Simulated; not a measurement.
# Se3CrAs4Nd4, PBE: a self-consistent calculation at fixed positions

Program: an electronic-structure code (development build), plane waves with its own PAW datasets. The cell is a crystal's, with a point defect. It was generated, and needn't be a real material.

## Input

Lengths are in Å, energies in eV and positions fractional. Keys for the starting density, mixing and convergence are left out.

```yaml
crystal:
  lattice:
    - [3.952792, 0.092035, 0.024644]
    - [0.092046, 3.973842, 0.108366]
    - [0.107746, 0.47373, 17.204095]
  atoms:
    - { symbol: Se, position: [0.272657, 0.758695, 0.190107] }
    - { symbol: Cr, position: [0.318289, 0.768925, 0.694038] }
    - { symbol: Se, position: [0.778453, 0.313499, 0.811688] }
    - { symbol: Se, position: [0.740528, 0.21565, 0.320397] }
    - { symbol: As, position: [0.19912, 0.305206, 0.002793] }
    - { symbol: As, position: [0.257703, 0.236168, 0.502031] }
    - { symbol: As, position: [0.73177, 0.696139, 0.99266] }
    - { symbol: As, position: [0.773554, 0.786027, 0.502778] }
    - { symbol: Nd, position: [0.244692, 0.776739, 0.349495] }
    - { symbol: Nd, position: [0.249873, 0.749001, 0.852767] }
    - { symbol: Nd, position: [0.725809, 0.24485, 0.643042] }
    - { symbol: Nd, position: [0.738257, 0.224235, 0.142183] }
kpoints:
  mp_grid: { grid: [5, 5, 1], shift: [0.5, 0.5, 0.0] }
magnetization:
  spin_polarized: false
scf:
  occupations: { method: fermi_dirac }
  lower_state_search: "off"
hamiltonian:
  pseudopotentials: { kind: paw }
  xc: pbe
basis:
  ecutwfc: 420
```

## Result

- Free energy: -68536.8155 eV per cell, -5711.4013 eV per atom (its zero depends on the PAW datasets)
- Energy extrapolated to zero smearing: -68535.7860 eV per cell
- Valence electrons: 178
- k-points at the start of the run: 13
- Spin: not polarised

Electrons near each atom are the smooth valence density's integral over a sphere (radii in Å: Se 1.40, Cr 1.40, As 1.40, Nd 1.40). The spheres may overlap, only waves up to 11 Å⁻¹ are summed, and the values aren't ionic charges.

| Atom | Electrons |
|---|---|
| Se 1 | 15.23 |
| Cr 2 | 13.22 |
| Se 3 | 15.17 |
| Se 4 | 15.23 |
| As 5 | 14.10 |
| As 6 | 13.95 |
| As 7 | 14.10 |
| As 8 | 13.94 |
| Nd 9 | 11.67 |
| Nd 10 | 11.68 |
| Nd 11 | 11.70 |
| Nd 12 | 11.57 |

Long-wave Fourier components of the smooth valence density, as its integral over the cell times exp(-iG·r), in electrons:

| h k l | d, Å | Re | Im |
|---|---|---|---|
| 0 0 1 | 17.184 | 0.52 | -0.62 |
| 0 0 2 | 8.592 | 2.05 | 2.84 |
| 0 0 3 | 5.728 | -1.09 | 0.59 |
| 0 0 4 | 4.296 | 16.2 | -4.28 |
| 0 1 0 | 3.966 | -1.29 | -0.72 |
| 1 0 0 | 3.949 | -3.07 | 2.86 |
| 0 1 1 | 3.912 | -14.3 | -6.24 |
| 1 0 1 | 3.858 | 0.23 | -2.06 |
| 1 0 -1 | 3.840 | 6.74 | -0.63 |
| 0 1 -1 | 3.819 | -15.2 | 10.8 |
| 0 1 2 | 3.678 | -4.81 | -6.03 |
| 1 0 2 | 3.603 | 4.59 | 8.19 |
| 1 0 -2 | 3.574 | 9.85 | -5.28 |
| 0 1 -2 | 3.529 | -4.82 | 0.42 |

This state isn't known to be the ground state.
